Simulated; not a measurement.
# Ti4Tb2, r2SCAN: a self-consistent calculation at fixed positions

Program: an electronic-structure code (development build), plane waves with its own PAW datasets. The cell is a known structure type with other elements put in, at an estimated volume. It was generated, and needn't be a real material.

## Input

Lengths are in Å, energies in eV and positions fractional. Keys for the starting density, mixing and convergence are left out.

```yaml
crystal:
  lattice:
    - [0.0, 3.74818434, 3.74818434]
    - [3.74818434, 0.0, 3.74818434]
    - [3.74818434, 3.74818434, 0.0]
  atoms:
    - { symbol: Ti, position: [0.625, 0.625, 0.625], spin: 1.0 }
    - { symbol: Ti, position: [0.125, 0.625, 0.625], spin: 1.0 }
    - { symbol: Ti, position: [0.625, 0.625, 0.125], spin: 1.0 }
    - { symbol: Ti, position: [0.625, 0.125, 0.625], spin: 1.0 }
    - { symbol: Tb, position: [0.0, 0.0, 0.0], spin: 6.0 }
    - { symbol: Tb, position: [0.25, 0.25, 0.25], spin: 6.0 }
kpoints:
  mp_grid: { grid: [4, 4, 4], shift: [0.0, 0.0, 0.0] }
magnetization:
  spin_polarized: true
scf:
  occupations: { method: fermi_dirac }
hamiltonian:
  pseudopotentials: { kind: paw }
  xc: r2scan
basis:
  ecutwfc: 500
```

## Result

- Free energy: -29927.9413 eV per cell, -4987.9902 eV per atom (its zero depends on the PAW datasets)
- Energy extrapolated to zero smearing: -29927.7780 eV per cell
- Valence electrons: 86
- k-points at the start of the run: 36 (the crystal's symmetry wasn't imposed)
- Spin: collinear
- Total spin moment of the cell: about 19.5 μB

Electrons near each atom are the smooth valence density's integral over a sphere (radii in Å: Ti 1.40, Tb 1.40). The spheres may overlap, only waves up to 11 Å⁻¹ are summed, and the values aren't ionic charges. The spin moments are the program's own, from other spheres that don't overlap.

| Atom | Electrons | Spin moment, μB |
|---|---|---|
| Ti 1 | 11.28 | 0.89 |
| Ti 2 | 11.29 | 0.89 |
| Ti 3 | 11.29 | 0.89 |
| Ti 4 | 11.29 | 0.89 |
| Tb 5 | 17.02 | 6.63 |
| Tb 6 | 17.02 | 6.63 |

Long-wave Fourier components of the smooth valence density, as its integral over the cell times exp(-iG·r), in electrons:

| h k l | d, Å | Re | Im |
|---|---|---|---|
| 0 1 0 | 4.328 | 1.39 | -1.39 |
| 1 0 0 | 4.328 | 1.39 | -1.39 |
| 1 1 1 | 4.328 | 1.39 | 1.39 |
| 0 0 1 | 4.328 | 1.39 | -1.39 |
| 1 1 2 | 2.650 | 20.7 | 0.00 |
| 1 2 1 | 2.650 | 20.7 | 0.00 |
| 1 -1 0 | 2.650 | 20.7 | 0.00 |
| 2 1 1 | 2.650 | 20.7 | 0.00 |
| 0 1 -1 | 2.650 | 20.7 | 0.00 |
| 1 0 -1 | 2.650 | 20.7 | 0.00 |
| 0 1 2 | 2.260 | 16.6 | 16.6 |
| 0 2 1 | 2.260 | 16.6 | 16.6 |
| 1 0 2 | 2.260 | 16.6 | 16.6 |
| 1 2 0 | 2.260 | 16.6 | 16.6 |

This state isn't known to be the ground state. An open f shell has many self-consistent states, and a run often ends in a higher one.
